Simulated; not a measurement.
# PdI2Cl6, PBE: a self-consistent calculation at fixed positions

Program: an electronic-structure code (development build), plane waves with its own PAW datasets. The cell is a known structure type with other elements put in, at an estimated volume. It was generated, and needn't be a real material.

## Input

Lengths are in Å, energies in eV and positions fractional. Keys for the starting density, mixing and convergence are left out.

```yaml
crystal:
  lattice:
    - [0.0, 4.888586, 4.888586]
    - [4.888586, 0.0, 4.888586]
    - [4.888586, 4.888586, 0.0]
  atoms:
    - { symbol: Pd, position: [0.0, 0.0, 0.0] }
    - { symbol: I, position: [0.25, 0.25, 0.25] }
    - { symbol: I, position: [0.75, 0.75, 0.75] }
    - { symbol: Cl, position: [0.77, 0.23, 0.23] }
    - { symbol: Cl, position: [0.23, 0.77, 0.23] }
    - { symbol: Cl, position: [0.23, 0.77, 0.77] }
    - { symbol: Cl, position: [0.77, 0.23, 0.77] }
    - { symbol: Cl, position: [0.23, 0.23, 0.77] }
    - { symbol: Cl, position: [0.77, 0.77, 0.23] }
kpoints:
  mp_grid: { grid: [3, 3, 3], shift: [0.0, 0.0, 0.0] }
magnetization:
  spin_polarized: false
scf:
  occupations: { method: gaussian, width: 0.0107 }
  lower_state_search: "off"
hamiltonian:
  pseudopotentials: { kind: paw }
  xc: pbe
basis:
  ecutwfc: 420
```

## Result

- Free energy: -28474.9959 eV per cell, -3163.8884 eV per atom (its zero depends on the PAW datasets)
- Energy extrapolated to zero smearing: -28474.9947 eV per cell
- Valence electrons: 94
- k-points at the start of the run: 4
- Spin: not polarised

Electrons near each atom are the smooth valence density's integral over a sphere (radii in Å: Pd 1.40, I 1.40, Cl 1.28). The spheres may overlap, only waves up to 11 Å⁻¹ are summed, and the values aren't ionic charges.

| Atom | Electrons |
|---|---|
| Pd 1 | 17.84 |
| I 2 | 14.81 |
| I 3 | 14.81 |
| Cl 4 | 6.17 |
| Cl 5 | 6.17 |
| Cl 6 | 6.17 |
| Cl 7 | 6.17 |
| Cl 8 | 6.17 |
| Cl 9 | 6.17 |

Long-wave Fourier components of the smooth valence density, as its integral over the cell times exp(-iG·r), in electrons:

| h k l | d, Å | Re | Im |
|---|---|---|---|
| 0 0 1 | 5.645 | 19.9 | 0.00 |
| 0 1 0 | 5.645 | 19.9 | 0.00 |
| 1 0 0 | 5.645 | 19.9 | 0.00 |
| 1 1 1 | 5.645 | 19.9 | 0.00 |
| 0 1 1 | 4.889 | -1.31 | 0.00 |
| 1 0 1 | 4.889 | -1.31 | 0.00 |
| 1 1 0 | 4.889 | -1.31 | 0.00 |
| 1 2 1 | 3.457 | 27.1 | 0.00 |
| 2 1 1 | 3.457 | 27.1 | 0.00 |
| 0 1 -1 | 3.457 | 27.1 | 0.00 |
| 1 0 -1 | 3.457 | 27.1 | 0.00 |
| 1 1 2 | 3.457 | 27.1 | 0.00 |
| 1 -1 0 | 3.457 | 27.1 | 0.00 |
| 0 1 2 | 2.948 | 10.5 | 0.00 |

This state isn't known to be the ground state.
